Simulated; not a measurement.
# Cu2Zn2, r2SCAN: a self-consistent calculation at fixed positions

Program: an electronic-structure code (development build), plane waves with its own PAW datasets. The cell is a crystal's, with a point defect. It was generated, and needn't be a real material.

## Input

Lengths are in Å, energies in eV and positions fractional. Keys for the starting density, mixing and convergence are left out.

```yaml
crystal:
  lattice:
    - [5.880526, 0.00285, 0.016876]
    - [0.001425, 2.958421, -0.002066]
    - [0.008438, -0.002066, 2.958143]
  atoms:
    - { symbol: Cu, position: [0.965081, 0.988624, 0.087098] }
    - { symbol: Zn, position: [0.483591, 0.156113, 0.986221] }
    - { symbol: Zn, position: [0.268863, 0.40968, 0.548391] }
    - { symbol: Cu, position: [0.785873, 0.493433, 0.53938] }
kpoints:
  mp_grid: { grid: [3, 6, 6], shift: [0.5, 0.0, 0.0] }
magnetization:
  spin_polarized: false
scf:
  occupations: { method: fermi_dirac, width: 0.0107 }
  lower_state_search: "off"
hamiltonian:
  pseudopotentials: { kind: paw }
  xc: r2scan
basis:
  ecutwfc: 500
```

## Result

- Free energy: -19911.8526 eV per cell, -4977.9632 eV per atom (its zero depends on the PAW datasets)
- Energy extrapolated to zero smearing: -19911.8523 eV per cell
- Valence electrons: 62
- k-points at the start of the run: 56
- Spin: not polarised

Electrons near each atom are the smooth valence density's integral over a sphere (radii in Å: Cu 1.40, Zn 1.40). The spheres may overlap, only waves up to 11 Å⁻¹ are summed, and the values aren't ionic charges.

| Atom | Electrons |
|---|---|
| Cu 1 | 18.80 |
| Zn 2 | 11.91 |
| Zn 3 | 11.86 |
| Cu 4 | 18.87 |

Long-wave Fourier components of the smooth valence density, as its integral over the cell times exp(-iG·r), in electrons:

| h k l | d, Å | Re | Im |
|---|---|---|---|
| 1 0 0 | 5.880 | 9.13 | 9.19 |
| 0 1 0 | 2.958 | -2.44 | -11.1 |
| 0 0 1 | 2.958 | -1.33 | -0.75 |
| 2 0 0 | 2.940 | 0.13 | 16.2 |
| 1 0 1 | 2.649 | 2.29 | -11.0 |
| 1 1 0 | 2.644 | 2.20 | 3.57 |
| 1 -1 0 | 2.642 | 11.3 | -12.1 |
| 1 0 -1 | 2.636 | 0.91 | 3.37 |
| 0 1 -1 | 2.093 | 28.2 | 9.46 |
| 2 0 1 | 2.091 | 32.6 | -10.3 |
| 0 1 1 | 2.090 | 32.4 | -11.2 |
| 2 1 0 | 2.087 | 32.0 | -1.41 |
| 2 -1 0 | 2.084 | 28.2 | 0.01 |
| 2 0 -1 | 2.079 | 30.9 | 8.61 |

This state isn't known to be the ground state.
